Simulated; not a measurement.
# CO3NH3, PBE: a self-consistent calculation at fixed positions

Program: an electronic-structure code (development build), plane waves with its own PAW datasets. The system is an isolated atom, molecule or cluster in a periodic box.

## Input

Lengths are in Å, energies in eV and positions fractional. Keys for the starting density, mixing and convergence are left out.

```yaml
crystal:
  lattice:
    - [12.891347, 0.0, 0.0]
    - [0.0, 12.884738, 0.0]
    - [0.0, 0.0, 13.071331]
  atoms:
    - { symbol: C, position: [0.488972132, 0.509506651, 0.47233912] }
    - { symbol: O, position: [0.395959296, 0.518520201, 0.494013006] }
    - { symbol: O, position: [0.529259141, 0.603837598, 0.468083904] }
    - { symbol: O, position: [0.50983508, 0.471042391, 0.390507192] }
    - { symbol: "N", position: [0.548284055, 0.452776837, 0.562851176] }
    - { symbol: H, position: [0.488878732, 0.440403085, 0.609492808] }
    - { symbol: H, position: [0.578701772, 0.396162402, 0.537094529] }
    - { symbol: H, position: [0.604040704, 0.502516342, 0.601525741] }
kpoints:
  mp_grid: { grid: [1, 1, 1], shift: [0.0, 0.0, 0.0] }
magnetization:
  spin_polarized: false
scf:
  occupations: { method: cold, width: 0.0201 }
  lower_state_search: "off"
hamiltonian:
  pseudopotentials: { kind: paw }
  xc: pbe
basis:
  ecutwfc: 420
```

## Result

- Free energy: -2377.7062 eV per cell, -297.2133 eV per atom (its zero depends on the PAW datasets)
- Energy extrapolated to zero smearing: -2377.7062 eV per cell
- Valence electrons: 30
- k-points at the start of the run: 1
- Spin: not polarised

Electrons near each atom are the smooth valence density's integral over a sphere (radii in Å: C 1.06, O 0.95, N 1.02, H 0.66). The spheres may overlap, only waves up to 11 Å⁻¹ are summed, and the values aren't ionic charges.

| Atom | Electrons |
|---|---|
| C 1 | 6.74 |
| O 2 | 5.87 |
| O 3 | 5.70 |
| O 4 | 5.91 |
| N 5 | 5.71 |
| H 6 | 1.00 |
| H 7 | 1.22 |
| H 8 | 0.82 |

Long-wave Fourier components of the smooth valence density, as its integral over the cell times exp(-iG·r), in electrons:

| h k l | d, Å | Re | Im |
|---|---|---|---|
| 0 0 1 | 13.071 | -27.0 | -2.91 |
| 1 0 0 | 12.891 | -27.4 | -0.22 |
| 0 1 0 | 12.885 | -27.5 | 1.33 |
| 1 0 1 | 9.178 | 24.0 | 3.48 |
| 1 0 -1 | 9.178 | 25.2 | -2.45 |
| 0 1 1 | 9.176 | 25.6 | 1.01 |
| 0 1 -1 | 9.176 | 23.7 | -4.35 |
| 1 1 0 | 9.113 | 25.5 | -0.65 |
| 1 -1 0 | 9.113 | 24.6 | 1.77 |
| 1 1 1 | 7.476 | -23.1 | -1.76 |
| 1 1 -1 | 7.476 | -22.6 | 3.18 |
| 1 -1 1 | 7.476 | -20.5 | -5.37 |
| 1 -1 -1 | 7.476 | -23.5 | 0.64 |
| 0 0 2 | 6.536 | 19.5 | 4.35 |

This state isn't known to be the ground state.
